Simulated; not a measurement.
# Zn2EuSb2, a composed functional: a self-consistent calculation at fixed positions

Program: an electronic-structure code (development build), plane waves with its own PAW datasets. The cell is a known structure type with other elements put in, at an estimated volume. It was generated, and needn't be a real material.

## Input

Lengths are in Å, energies in eV and positions fractional. Keys for the starting density, mixing and convergence are left out.

```yaml
crystal:
  lattice:
    - [2.269699, 3.93123, 0.0]
    - [-2.269699, 3.93123, 0.0]
    - [0.0, 0.0, 7.783556]
  atoms:
    - { symbol: Zn, position: [0.3333, 0.3334, 0.6311] }
    - { symbol: Zn, position: [0.6667, 0.6666, 0.3689] }
    - { symbol: Eu, position: [0.0, 0.0, 0.0] }
    - { symbol: Sb, position: [0.3333, 0.3334, 0.2688] }
    - { symbol: Sb, position: [0.6667, 0.6666, 0.7312] }
kpoints:
  mp_grid: { grid: [3, 3, 1], shift: [0, 0, 0] }
magnetization:
  spin_polarized: false
scf:
  occupations: { method: fermi_dirac }
hamiltonian:
  pseudopotentials: { kind: paw }
  xc: { preset: r2scan0, exx: 0.061 }
basis:
  ecutwfc: 500
```

## Result

The hybrid ran on the mesh above. Its free energy and density were then corrected to a 5×5×3 mesh, by adding the change that an r2SCAN run showed between the two meshes.

- Free energy: -28423.2951 eV per cell, -5684.6590 eV per atom (its zero depends on the PAW datasets)
- Valence electrons: 71
- Spin: not polarised

Electrons near each atom are the smooth valence density's integral over a sphere (radii in Å: Zn 1.40, Eu 1.40, Sb 1.40). The spheres may overlap, only waves up to 11 Å⁻¹ are summed, and the values aren't ionic charges.

| Atom | Electrons |
|---|---|
| Zn 1 | 11.11 |
| Zn 2 | 11.11 |
| Eu 3 | 14.64 |
| Sb 4 | 13.24 |
| Sb 5 | 13.24 |

Long-wave Fourier components of the smooth valence density, as its integral over the cell times exp(-iG·r), in electrons:

| h k l | d, Å | Re | Im |
|---|---|---|---|
| 0 0 1 | 7.784 | -3.31 | 0.00 |
| 0 1 0 | 3.931 | -8.67 | 0.00 |
| 1 1 0 | 3.931 | -8.64 | 0.00 |
| 1 0 0 | 3.931 | -8.65 | 0.00 |
| 0 0 2 | 3.892 | -10.8 | 0.00 |
| 0 1 1 | 3.509 | 12.5 | 0.00 |
| 0 1 -1 | 3.509 | 23.9 | 0.00 |
| 1 1 1 | 3.509 | 23.9 | 0.00 |
| 1 1 -1 | 3.509 | 12.5 | 0.00 |
| 1 0 1 | 3.509 | 12.5 | 0.00 |
| 1 0 -1 | 3.509 | 23.9 | 0.00 |
| 0 1 2 | 2.766 | 7.07 | 0.00 |
| 0 1 -2 | 2.766 | 28.2 | 0.00 |
| 1 1 2 | 2.766 | 28.2 | 0.00 |

This state isn't known to be the ground state.
